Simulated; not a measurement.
# Mg2F8, r2SCAN: a self-consistent calculation at fixed positions

Program: an electronic-structure code (development build), plane waves with its own PAW datasets. The cell is a known structure type with other elements put in, then strained and with its atoms displaced. It was generated, and needn't be a real material.

## Input

Lengths are in Å, energies in eV and positions fractional. Keys for the starting density, mixing and convergence are left out.

```yaml
crystal:
  lattice:
    - [5.240794, -0.145928, -0.020673]
    - [-2.746775, 4.826901, 0.042426]
    - [0.062522, -3.130341, 5.601374]
  atoms:
    - { symbol: Mg, position: [0.159158, 0.33786, 0.500381] }
    - { symbol: Mg, position: [0.826862, 0.638515, 0.473893] }
    - { symbol: F, position: [0.424147, 0.137519, 0.237565] }
    - { symbol: F, position: [0.111706, 0.517178, 0.242524] }
    - { symbol: F, position: [0.788222, 0.838303, 0.250234] }
    - { symbol: F, position: [0.574879, 0.838975, 0.764356] }
    - { symbol: F, position: [0.925845, 0.50206, 0.761707] }
    - { symbol: F, position: [0.246289, 0.15627, 0.758874] }
    - { symbol: F, position: [0.421505, 0.892213, 0.346919] }
    - { symbol: F, position: [0.544387, 0.110262, 0.659252] }
kpoints:
  mp_grid: { grid: [4, 4, 3], shift: [0.0, 0.5, 0.5] }
magnetization:
  spin_polarized: false
scf:
  occupations: { method: fermi_dirac }
  lower_state_search: "off"
hamiltonian:
  pseudopotentials: { kind: paw }
  xc: r2scan
basis:
  ecutwfc: 500
```

## Result

- Free energy: -10319.3921 eV per cell, -1031.9392 eV per atom (its zero depends on the PAW datasets)
- Energy extrapolated to zero smearing: -10319.2152 eV per cell
- Valence electrons: 76
- k-points at the start of the run: 24
- Spin: not polarised

Electrons near each atom are the smooth valence density's integral over a sphere (radii in Å: Mg 1.40, F 0.96). The spheres may overlap, only waves up to 11 Å⁻¹ are summed, and the values aren't ionic charges.

| Atom | Electrons |
|---|---|
| Mg 1 | 8.69 |
| Mg 2 | 8.67 |
| F 3 | 6.59 |
| F 4 | 6.59 |
| F 5 | 6.67 |
| F 6 | 6.59 |
| F 7 | 6.58 |
| F 8 | 6.55 |
| F 9 | 6.49 |
| F 10 | 6.46 |

Long-wave Fourier components of the smooth valence density, as its integral over the cell times exp(-iG·r), in electrons:

| h k l | d, Å | Re | Im |
|---|---|---|---|
| 0 0 1 | 5.622 | -21.5 | -1.21 |
| 0 1 -1 | 4.555 | -4.54 | 0.41 |
| 1 -1 0 | 4.537 | -6.48 | -2.15 |
| 1 0 0 | 4.332 | -2.34 | -2.07 |
| 0 1 0 | 4.161 | 1.95 | 0.86 |
| 1 -1 1 | 4.079 | 0.52 | -0.05 |
| 1 0 -1 | 3.958 | 0.64 | 1.85 |
| 1 -1 -1 | 3.157 | -1.36 | 1.18 |
| 0 1 -2 | 3.132 | -3.67 | -0.80 |
| 1 0 1 | 3.071 | -4.19 | -1.37 |
| 0 0 2 | 2.811 | -21.7 | 3.34 |
| 1 -2 1 | 2.776 | 7.21 | 2.66 |
| 0 1 1 | 2.768 | 10.5 | 0.58 |
| 1 -1 2 | 2.722 | 8.55 | 1.94 |

This state isn't known to be the ground state.
